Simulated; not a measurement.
# Zn4F24Sn4, r2SCAN: a self-consistent calculation at fixed positions

Program: an electronic-structure code (development build), plane waves with its own PAW datasets. The cell is disordered. It was generated, and needn't be a real material.

## Input

Lengths are in Å, energies in eV and positions fractional. Keys for the starting density, mixing and convergence are left out.

```yaml
crystal:
  lattice:
    - [7.988643, -1.476159, 0.451865]
    - [1.113134, 7.876331, -1.317441]
    - [-0.174023, -1.239708, 7.028635]
  atoms:
    - { symbol: Zn, position: [0.690362, 0.809961, 0.29144] }
    - { symbol: Zn, position: [0.003733, 0.176133, 0.859354] }
    - { symbol: Zn, position: [0.912217, 0.549751, 0.926668] }
    - { symbol: Zn, position: [0.187295, 0.48833, 0.505209] }
    - { symbol: F, position: [0.81309, 0.988002, 0.004676] }
    - { symbol: F, position: [0.441801, 0.578378, 0.25747] }
    - { symbol: F, position: [0.686726, 0.748154, 0.925813] }
    - { symbol: F, position: [0.146043, 0.769244, 0.274964] }
    - { symbol: F, position: [0.687666, 0.388738, 0.356949] }
    - { symbol: F, position: [0.859176, 0.57726, 0.346087] }
    - { symbol: F, position: [0.642515, 0.176046, 0.11498] }
    - { symbol: F, position: [0.622373, 0.146338, 0.508085] }
    - { symbol: F, position: [0.721346, 0.270712, 0.828405] }
    - { symbol: F, position: [0.442331, 0.321926, 0.238301] }
    - { symbol: F, position: [0.487087, 0.384033, 0.702662] }
    - { symbol: F, position: [0.261458, 0.362159, 0.068186] }
    - { symbol: F, position: [0.878964, 0.94741, 0.569987] }
    - { symbol: F, position: [0.578926, 0.621345, 0.498219] }
    - { symbol: F, position: [0.487122, 0.297178, 0.938923] }
    - { symbol: F, position: [0.846048, 0.760081, 0.700964] }
    - { symbol: F, position: [0.24715, 0.414851, 0.812037] }
    - { symbol: F, position: [0.731885, 0.401991, 0.634554] }
    - { symbol: F, position: [0.349209, 0.765229, 0.504112] }
    - { symbol: F, position: [0.462659, 0.646804, 0.833206] }
    - { symbol: F, position: [0.031407, 0.408707, 0.192445] }
    - { symbol: F, position: [0.671713, 0.441932, 0.103052] }
    - { symbol: F, position: [0.389356, 0.812968, 0.226848] }
    - { symbol: F, position: [0.165806, 0.710908, 0.849577] }
    - { symbol: Sn, position: [0.296538, 0.099125, 0.538699] }
    - { symbol: Sn, position: [0.579076, 0.95319, 0.747205] }
    - { symbol: Sn, position: [0.261822, 0.030661, 0.067317] }
    - { symbol: Sn, position: [0.92839, 0.167616, 0.360737] }
kpoints:
  mp_grid: { grid: [3, 3, 3], shift: [0.5, 0.0, 0.5] }
magnetization:
  spin_polarized: false
scf:
  occupations: { method: fermi_dirac }
  lower_state_search: "off"
hamiltonian:
  pseudopotentials: { kind: paw }
  xc: r2scan
basis:
  ecutwfc: 500
```

## Result

- Free energy: -56833.1960 eV per cell, -1776.0374 eV per atom (its zero depends on the PAW datasets)
- Energy extrapolated to zero smearing: -56832.6935 eV per cell
- Valence electrons: 272
- k-points at the start of the run: 14
- Spin: not polarised

Electrons near each atom are the smooth valence density's integral over a sphere (radii in Å: Zn 1.40, F 0.96, Sn 1.40). The spheres may overlap, only waves up to 11 Å⁻¹ are summed, and the values aren't ionic charges.

| Atom | Electrons |
|---|---|
| Zn 1 | 10.44 |
| Zn 2 | 10.64 |
| Zn 3 | 10.39 |
| Zn 4 | 10.40 |
| F 5 | 6.59 |
| F 6 | 6.43 |
| F 7 | 6.53 |
| F 8 | 6.53 |
| F 9 | 6.42 |
| F 10 | 6.50 |
| F 11 | 6.52 |
| F 12 | 6.61 |
| F 13 | 6.56 |
| F 14 | 6.50 |
| F 15 | 6.46 |
| F 16 | 6.50 |
| F 17 | 6.60 |
| F 18 | 6.50 |
| F 19 | 6.47 |
| F 20 | 6.52 |
| F 21 | 6.54 |
| F 22 | 6.49 |
| F 23 | 6.59 |
| F 24 | 6.45 |
| F 25 | 6.56 |
| F 26 | 6.48 |
| F 27 | 6.55 |
| F 28 | 6.59 |
| Sn 29 | 11.78 |
| Sn 30 | 11.71 |
| Sn 31 | 11.78 |
| Sn 32 | 11.75 |

Long-wave Fourier components of the smooth valence density, as the integral over the cell of the density times exp(-iG·r), in electrons:

| h k l | d, Å | Re | Im |
|---|---|---|---|
| 1 0 0 | 8.117 | -21.5 | 15.9 |
| 0 1 0 | 7.596 | -14.0 | -12.7 |
| 0 0 1 | 6.722 | 2.56 | -1.19 |
| 0 1 -1 | 6.147 | -3.99 | -14.5 |
| 1 -1 0 | 5.637 | 3.07 | 6.13 |
| 1 1 0 | 5.460 | 2.04 | -1.29 |
| 1 0 1 | 5.304 | -0.72 | -1.38 |
| 1 -1 1 | 5.074 | -1.99 | -3.85 |
| 1 0 -1 | 5.059 | 10.9 | -0.04 |
| 1 1 -1 | 4.744 | 8.22 | 10.6 |
| 0 1 1 | 4.366 | -0.48 | -4.80 |
| 2 0 0 | 4.058 | -20.6 | 0.43 |
| 0 2 -1 | 3.909 | -8.12 | 4.33 |
| 1 1 1 | 3.866 | -22.2 | -4.43 |

This state isn't known to be the ground state.
